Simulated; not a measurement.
# Pt4Sm2, r2SCAN +U with spin-orbit coupling: a self-consistent calculation at fixed positions

Program: an electronic-structure code (development build), plane waves with its own PAW datasets. The cell is a known structure type with other elements put in, at an estimated volume. It was generated, and needn't be a real material.

## Input

Lengths are in Å, energies in eV and positions fractional. Keys for the starting density, mixing and convergence are left out.

```yaml
crystal:
  lattice:
    - [0.0, 3.761602, 3.761602]
    - [3.761602, 0.0, 3.761602]
    - [3.761602, 3.761602, 0.0]
  atoms:
    - { symbol: Pt, position: [0.625, 0.625, 0.625] }
    - { symbol: Pt, position: [0.125, 0.625, 0.625] }
    - { symbol: Pt, position: [0.625, 0.625, 0.125] }
    - { symbol: Pt, position: [0.625, 0.125, 0.625] }
    - { symbol: Sm, position: [0.0, 0.0, 0.0] }
    - { symbol: Sm, position: [0.25, 0.25, 0.25] }
kpoints:
  mp_grid: { grid: [4, 4, 4], shift: [0.0, 0.0, 0.0] }
magnetization:
  noncollinear: true
  spin_orbit: true
scf:
  occupations: { method: fermi_dirac, width: 0.029 }
hamiltonian:
  pseudopotentials: { kind: paw_fr }
  xc: r2scan
  hubbard:
    projectors: all-electron-ortho-atomic
    sites: [{ species: Pt, l: d, u: 3.49, j: 0.83 }]
basis:
  ecutwfc: 500
```

## Result

- Free energy: -66521.1159 eV per cell, -11086.8527 eV per atom (its zero depends on the PAW datasets)
- Energy extrapolated to zero smearing: -66521.0928 eV per cell
- Valence electrons: 104
- k-points at the start of the run: 36 (the crystal's symmetry wasn't imposed)
- Spin: spinor wavefunctions, with every site's spin moment under 0.01 μB

Electrons near each atom are the smooth valence density's integral over a sphere (radii in Å: Pt 1.40, Sm 1.40). The spheres may overlap, only waves up to 11 Å⁻¹ are summed, and the values aren't ionic charges.

| Atom | Electrons |
|---|---|
| Pt 1 | 17.34 |
| Pt 2 | 17.34 |
| Pt 3 | 17.34 |
| Pt 4 | 17.34 |
| Sm 5 | 13.81 |
| Sm 6 | 13.81 |

Eigenvalues of the Hubbard occupation matrices (spin and orbital together):

- Pt 1 5d: 0.85 0.85 0.85 0.85 0.91 0.91 0.94 0.94 0.95 0.95
- Pt 2 5d: 0.85 0.85 0.85 0.85 0.91 0.91 0.94 0.94 0.95 0.95
- Pt 3 5d: 0.85 0.85 0.85 0.85 0.91 0.91 0.94 0.94 0.95 0.95
- Pt 4 5d: 0.85 0.85 0.85 0.85 0.91 0.91 0.94 0.94 0.95 0.95

Long-wave Fourier components of the smooth valence density, as its integral over the cell times exp(-iG·r), in electrons:

| h k l | d, Å | Re | Im |
|---|---|---|---|
| 0 1 0 | 4.343 | -8.39 | 8.38 |
| 1 0 0 | 4.343 | -8.39 | 8.38 |
| 0 0 1 | 4.343 | -8.38 | 8.39 |
| 1 1 1 | 4.343 | -8.38 | -8.39 |
| 1 2 1 | 2.660 | 15.2 | -0.01 |
| 1 -1 0 | 2.660 | 15.2 | 0.00 |
| 2 1 1 | 2.660 | 15.2 | -0.01 |
| 0 1 -1 | 2.660 | 15.2 | -0.01 |
| 1 0 -1 | 2.660 | 15.2 | -0.01 |
| 1 1 2 | 2.660 | 15.2 | 0.00 |
| 0 2 1 | 2.268 | 17.4 | 17.4 |
| 1 1 -1 | 2.268 | 17.4 | -17.3 |
| 1 2 0 | 2.268 | 17.3 | 17.4 |
| 1 -1 1 | 2.268 | 17.4 | -17.4 |

A later search on this cell and these settings reached a lower state, so the state above isn't the ground state. An open f shell has many self-consistent states, and a run often ends in a higher one.
